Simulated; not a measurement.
# O2HgCs2, PBE: a self-consistent calculation at fixed positions

Program: an electronic-structure code (development build), plane waves with its own PAW datasets. The cell is strained, with displaced atoms. It was generated, and needn't be a real material.

## Input

Lengths are in Å, energies in eV and positions fractional. Keys for the starting density, mixing and convergence are left out.

```yaml
crystal:
  lattice:
    - [0.129024, 4.24677, -0.062504]
    - [4.276625, 0.129024, -0.051106]
    - [2.28806, 2.292142, -7.288994]
  atoms:
    - { symbol: O, position: [0.113871, 0.132613, 0.761485] }
    - { symbol: O, position: [0.865924, 0.85511, 0.279004] }
    - { symbol: Hg, position: [0.02273, 0.002716, 0.984903] }
    - { symbol: Cs, position: [0.377267, 0.31734, 0.306444] }
    - { symbol: Cs, position: [0.644447, 0.62797, 0.680082] }
kpoints:
  mp_grid: { grid: [5, 5, 3], shift: [0.5, 0.5, 0.5] }
magnetization:
  spin_polarized: false
scf:
  occupations: { method: gaussian, width: 0.0217 }
  lower_state_search: "off"
hamiltonian:
  pseudopotentials: { kind: paw }
  xc: pbe
basis:
  ecutwfc: 420
```

## Result

- Free energy: -26287.3907 eV per cell, -5257.4781 eV per atom (its zero depends on the PAW datasets)
- Energy extrapolated to zero smearing: -26287.3907 eV per cell
- Valence electrons: 50
- k-points at the start of the run: 38
- Spin: not polarised

Electrons near each atom are the smooth valence density's integral over a sphere (radii in Å: O 0.95, Hg 1.40, Cs 1.40). The spheres may overlap, only waves up to 11 Å⁻¹ are summed, and the values aren't ionic charges.

| Atom | Electrons |
|---|---|
| O 1 | 6.01 |
| O 2 | 5.54 |
| Hg 3 | 19.64 |
| Cs 4 | 6.72 |
| Cs 5 | 6.73 |

Long-wave Fourier components of the smooth valence density, as the integral over the cell of the density times exp(-iG·r), in electrons:

| h k l | d, Å | Re | Im |
|---|---|---|---|
| 0 0 1 | 7.229 | 11.8 | 1.40 |
| 0 1 1 | 4.120 | 17.8 | -0.66 |
| 1 0 1 | 4.099 | 18.1 | -1.13 |
| 0 1 0 | 4.070 | 16.7 | -0.86 |
| 1 0 0 | 4.038 | 16.1 | -1.22 |
| 0 0 2 | 3.614 | -1.78 | 4.72 |
| 0 1 2 | 3.232 | 12.8 | 5.39 |
| 1 0 2 | 3.228 | 12.7 | 2.10 |
| 0 1 -1 | 3.161 | 11.9 | -1.82 |
| 1 0 -1 | 3.140 | 11.8 | -4.98 |
| 1 1 1 | 3.103 | 28.3 | -0.14 |
| 1 -1 0 | 2.922 | 26.3 | -2.63 |
| 1 1 2 | 2.890 | 8.85 | -0.12 |
| 1 1 0 | 2.814 | 9.58 | -2.10 |

This state isn't known to be the ground state.
